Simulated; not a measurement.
# Pt4Sb2Rh4, r2SCAN: a self-consistent calculation at fixed positions

Program: an electronic-structure code (development build), plane waves with its own PAW datasets. The cell is a known structure type with other elements put in, at an estimated volume. It was generated, and needn't be a real material.

## Input

Lengths are in Å, energies in eV and positions fractional. Keys for the starting density, mixing and convergence are left out.

```yaml
crystal:
  lattice:
    - [4.558066, 2.65902, 0.0]
    - [4.558066, -2.65902, 0.0]
    - [1.679542, 0.0, -7.177685]
  atoms:
    - { symbol: Pt, position: [0.27382, 0.99836, 0.99744] }
    - { symbol: Pt, position: [0.00164, 0.72618, 0.50256] }
    - { symbol: Pt, position: [0.72618, 0.00164, 0.00256] }
    - { symbol: Pt, position: [0.99836, 0.27382, 0.49744] }
    - { symbol: Sb, position: [0.1312, 0.8688, 0.75] }
    - { symbol: Sb, position: [0.8688, 0.1312, 0.25] }
    - { symbol: Rh, position: [0.49302, 0.21062, 0.64778] }
    - { symbol: Rh, position: [0.78938, 0.50698, 0.85222] }
    - { symbol: Rh, position: [0.50698, 0.78938, 0.35222] }
    - { symbol: Rh, position: [0.21062, 0.49302, 0.14778] }
kpoints:
  mp_grid: { grid: [4, 4, 3], shift: [0.5, 0.5, 0.0] }
magnetization:
  spin_polarized: false
scf:
  occupations: { method: fermi_dirac }
  lower_state_search: "off"
hamiltonian:
  pseudopotentials: { kind: paw }
  xc: r2scan
basis:
  ecutwfc: 500
```

## Result

- Free energy: -88802.6964 eV per cell, -8880.2696 eV per atom (its zero depends on the PAW datasets)
- Energy extrapolated to zero smearing: -88802.4837 eV per cell
- Valence electrons: 170
- k-points at the start of the run: 16
- Spin: not polarised

Electrons near each atom are the smooth valence density's integral over a sphere (radii in Å: Pt 1.40, Sb 1.40, Rh 1.40). The spheres may overlap, only waves up to 11 Å⁻¹ are summed, and the values aren't ionic charges.

| Atom | Electrons |
|---|---|
| Pt 1 | 17.42 |
| Pt 2 | 17.42 |
| Pt 3 | 17.42 |
| Pt 4 | 17.42 |
| Sb 5 | 13.60 |
| Sb 6 | 13.60 |
| Rh 7 | 16.00 |
| Rh 8 | 16.00 |
| Rh 9 | 16.00 |
| Rh 10 | 16.00 |

Long-wave Fourier components of the smooth valence density, as its integral over the cell times exp(-iG·r), in electrons:

| h k l | d, Å | Re | Im |
|---|---|---|---|
| 0 1 0 | 4.562 | 19.2 | 0.00 |
| 1 0 0 | 4.562 | 19.2 | 0.00 |
| 1 1 0 | 4.438 | -0.77 | 0.00 |
| 0 1 1 | 4.072 | 14.6 | 0.00 |
| 1 0 1 | 4.072 | -14.6 | 0.00 |
| 0 1 -1 | 3.661 | 7.74 | 0.00 |
| 1 0 -1 | 3.661 | -7.74 | 0.00 |
| 0 0 2 | 3.589 | 16.2 | 0.00 |
| 1 1 2 | 3.165 | 21.5 | 0.00 |
| 0 1 2 | 2.996 | -8.98 | 0.00 |
| 1 0 2 | 2.996 | -8.98 | 0.00 |
| 0 1 -2 | 2.673 | 27.8 | 0.00 |
| 1 0 -2 | 2.673 | 27.8 | 0.00 |
| 1 -1 0 | 2.659 | -14.9 | 0.00 |

This state isn't known to be the ground state.
